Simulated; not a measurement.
# S4SiInCd, r2SCAN: a self-consistent calculation at fixed positions

Program: an electronic-structure code (development build), plane waves with its own PAW datasets. The cell is a known structure type with other elements put in, then strained and with its atoms displaced. It was generated, and needn't be a real material.

## Input

Lengths are in Å, energies in eV and positions fractional. Keys for the starting density, mixing and convergence are left out.

```yaml
crystal:
  lattice:
    - [3.797026, -0.038662, 0.02497]
    - [-1.931995, 3.348876, 0.027805]
    - [0.081159, 0.151214, 12.32542]
  atoms:
    - { symbol: S, position: [0.07516, 0.05033, 0.340675] }
    - { symbol: S, position: [0.325762, 0.704455, 0.107757] }
    - { symbol: Si, position: [0.302998, 0.64963, 0.294796] }
    - { symbol: In, position: [0.326931, 0.614032, 0.820736] }
    - { symbol: Cd, position: [0.011023, 0.028869, 0.535032] }
    - { symbol: S, position: [0.686892, 0.420594, 0.932921] }
    - { symbol: S, position: [0.37321, 0.64303, 0.625695] }
kpoints:
  mp_grid: { grid: [6, 5, 2], shift: [0.5, 0.0, 0.5] }
magnetization:
  spin_polarized: false
scf:
  occupations: { method: fermi_dirac, width: 0.0653 }
  lower_state_search: "off"
hamiltonian:
  pseudopotentials: { kind: paw }
  xc: r2scan
basis:
  ecutwfc: 500
```

## Result

- Free energy: -18142.2954 eV per cell, -2591.7565 eV per atom (its zero depends on the PAW datasets)
- Energy extrapolated to zero smearing: -18142.2729 eV per cell
- Valence electrons: 61
- k-points at the start of the run: 30
- Spin: not polarised

Electrons near each atom are the smooth valence density's integral over a sphere (radii in Å: S 1.32, Si 1.40, In 1.40, Cd 1.40). The spheres may overlap, only waves up to 11 Å⁻¹ are summed, and the values aren't ionic charges.

| Atom | Electrons |
|---|---|
| S 1 | 5.64 |
| S 2 | 5.10 |
| Si 3 | 3.62 |
| In 4 | 11.54 |
| Cd 5 | 18.96 |
| S 6 | 5.25 |
| S 7 | 5.57 |

Long-wave Fourier components of the smooth valence density, as its integral over the cell times exp(-iG·r), in electrons:

| h k l | d, Å | Re | Im |
|---|---|---|---|
| 0 0 1 | 12.322 | -11.9 | 9.88 |
| 0 0 2 | 6.161 | 9.05 | 0.68 |
| 0 0 3 | 4.107 | -14.3 | 11.1 |
| 0 1 0 | 3.328 | 4.56 | 6.75 |
| 1 -1 0 | 3.327 | 11.8 | 12.2 |
| 1 0 0 | 3.269 | 8.01 | -12.7 |
| 0 1 1 | 3.233 | -22.4 | -1.82 |
| 1 -1 -1 | 3.212 | -11.0 | -2.00 |
| 1 -1 1 | 3.212 | -23.7 | -0.92 |
| 0 1 -1 | 3.193 | -15.5 | 10.0 |
| 1 0 1 | 3.178 | -13.9 | -2.23 |
| 1 0 -1 | 3.141 | -19.9 | 3.99 |
| 0 0 4 | 3.080 | -0.28 | -19.4 |
| 0 1 2 | 2.959 | 14.2 | -13.3 |

This state isn't known to be the ground state.
